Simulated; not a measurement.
# Si2, PBE: a self-consistent calculation at fixed positions

Program: an electronic-structure code (development build), plane waves with its own PAW datasets. The cell is a known structure type with other elements put in, then strained and with its atoms displaced. It was generated, and needn't be a real material.

## Input

Lengths are in Å, energies in eV and positions fractional. Keys for the starting density, mixing and convergence are left out.

```yaml
crystal:
  lattice:
    - [-0.013703, 2.640134, 2.655974]
    - [2.60933, 0.019917, 2.622354]
    - [2.69765, 2.694834, -0.068403]
  atoms:
    - { symbol: Si, position: [0.002648, 0.008302, 0.993117] }
    - { symbol: Si, position: [0.236835, 0.26076, 0.258596] }
kpoints:
  mp_grid: { grid: [6, 6, 6], shift: [0.5, 0.0, 0.5] }
magnetization:
  spin_polarized: false
scf:
  occupations: { method: fermi_dirac, width: 0.0714 }
  lower_state_search: "off"
hamiltonian:
  pseudopotentials: { kind: paw }
  xc: pbe
basis:
  ecutwfc: 420
```

## Result

- Free energy: -1271.5095 eV per cell, -635.7547 eV per atom (its zero depends on the PAW datasets)
- Energy extrapolated to zero smearing: -1271.5091 eV per cell
- Valence electrons: 8
- k-points at the start of the run: 108
- Spin: not polarised

Electrons near each atom are the smooth valence density's integral over a sphere (radii in Å: Si 1.40). The spheres may overlap, only waves up to 11 Å⁻¹ are summed, and the values aren't ionic charges.

| Atom | Electrons |
|---|---|
| Si 1 | 3.71 |
| Si 2 | 3.71 |

Long-wave Fourier components of the smooth valence density, as its integral over the cell times exp(-iG·r), in electrons:

| h k l | d, Å | Re | Im |
|---|---|---|---|
| 0 0 1 | 3.157 | 1.24 | -1.25 |
| 1 0 0 | 3.072 | 1.29 | -1.21 |
| 1 1 1 | 3.051 | 1.22 | 1.15 |
| 0 1 0 | 3.021 | 1.06 | -1.20 |
| 1 1 0 | 2.672 | 0.00 | -0.04 |
| 0 1 1 | 2.658 | 0.00 | 0.07 |
| 1 0 1 | 2.657 | 0.00 | -0.02 |
| 1 0 -1 | 1.921 | -0.06 | 0.00 |
| 1 1 2 | 1.906 | -0.09 | 0.00 |
| 0 1 -1 | 1.895 | -0.12 | 0.01 |
| 2 1 1 | 1.872 | -0.11 | 0.00 |
| 1 -1 0 | 1.853 | -0.14 | -0.01 |
| 1 2 1 | 1.850 | -0.18 | 0.02 |
| 1 1 -1 | 1.636 | -0.25 | 0.26 |

This state isn't known to be the ground state.
